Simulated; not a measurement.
# AlNH3, PBE: a self-consistent calculation at fixed positions

Program: an electronic-structure code (development build), plane waves with its own PAW datasets. The system is an isolated atom, molecule or cluster in a periodic box.

## Input

Lengths are in Å, energies in eV and positions fractional. Keys for the starting density, mixing and convergence are left out.

```yaml
crystal:
  lattice:
    - [10.325722, 0.0, 0.0]
    - [0.0, 12.053653, 0.0]
    - [0.0, 0.0, 10.737765]
  atoms:
    - { symbol: Al, position: [0.42077726, 0.440216981, 0.511680953], spin: 1.0 }
    - { symbol: "N", position: [0.489984632, 0.552217384, 0.409901371], spin: 0.0 }
    - { symbol: H, position: [0.519511558, 0.378314028, 0.590098629], spin: 0.0 }
    - { symbol: H, position: [0.57922274, 0.569053322, 0.428005846], spin: 0.0 }
    - { symbol: H, position: [0.435655, 0.621685972, 0.448180045], spin: 0.0 }
kpoints:
  mp_grid: { grid: [1, 1, 1], shift: [0.0, 0.0, 0.0] }
magnetization:
  spin_polarized: true
scf:
  occupations: { method: fermi_dirac }
hamiltonian:
  pseudopotentials: { kind: paw }
  xc: pbe
basis:
  ecutwfc: 420
```

## Result

- Free energy: -967.5723 eV per cell, -193.5145 eV per atom (its zero depends on the PAW datasets)
- Energy extrapolated to zero smearing: -967.5721 eV per cell
- Valence electrons: 11
- k-points at the start of the run: 1
- Spin: collinear
- Total spin moment of the cell: about 1.0 μB

Electrons near each atom are the smooth valence density's integral over a sphere (radii in Å: Al 1.40, N 1.02, H 0.66). The spheres may overlap, only waves up to 11 Å⁻¹ are summed, and the values aren't ionic charges. The spin moments are the program's own, from other spheres that don't overlap.

| Atom | Electrons | Spin moment, μB |
|---|---|---|
| Al 1 | 2.32 | 0.03 |
| N 2 | 5.27 | 0.01 |
| H 3 | 0.70 | 0.07 |
| H 4 | 1.07 | 0.00 |
| H 5 | 0.84 | 0.00 |

Long-wave Fourier components of the smooth valence density, as its integral over the cell times exp(-iG·r), in electrons:

| h k l | d, Å | Re | Im |
|---|---|---|---|
| 0 1 0 | 12.054 | -9.44 | 0.96 |
| 0 0 1 | 10.738 | -9.21 | -2.68 |
| 1 0 0 | 10.326 | -9.80 | -1.30 |
| 0 1 1 | 8.018 | 9.63 | 1.78 |
| 0 1 -1 | 8.018 | 6.17 | -3.34 |
| 1 1 0 | 7.842 | 8.31 | 0.02 |
| 1 -1 0 | 7.842 | 8.58 | 2.15 |
| 1 0 1 | 7.443 | 8.06 | 3.71 |
| 1 0 -1 | 7.443 | 8.31 | -1.43 |
| 1 1 1 | 6.333 | -8.43 | -2.57 |
| 1 1 -1 | 6.333 | -5.40 | 2.43 |
| 1 -1 1 | 6.333 | -5.46 | -4.23 |
| 1 -1 -1 | 6.333 | -8.89 | 0.58 |
| 0 2 0 | 6.027 | 5.77 | -2.07 |

This state isn't known to be the ground state.
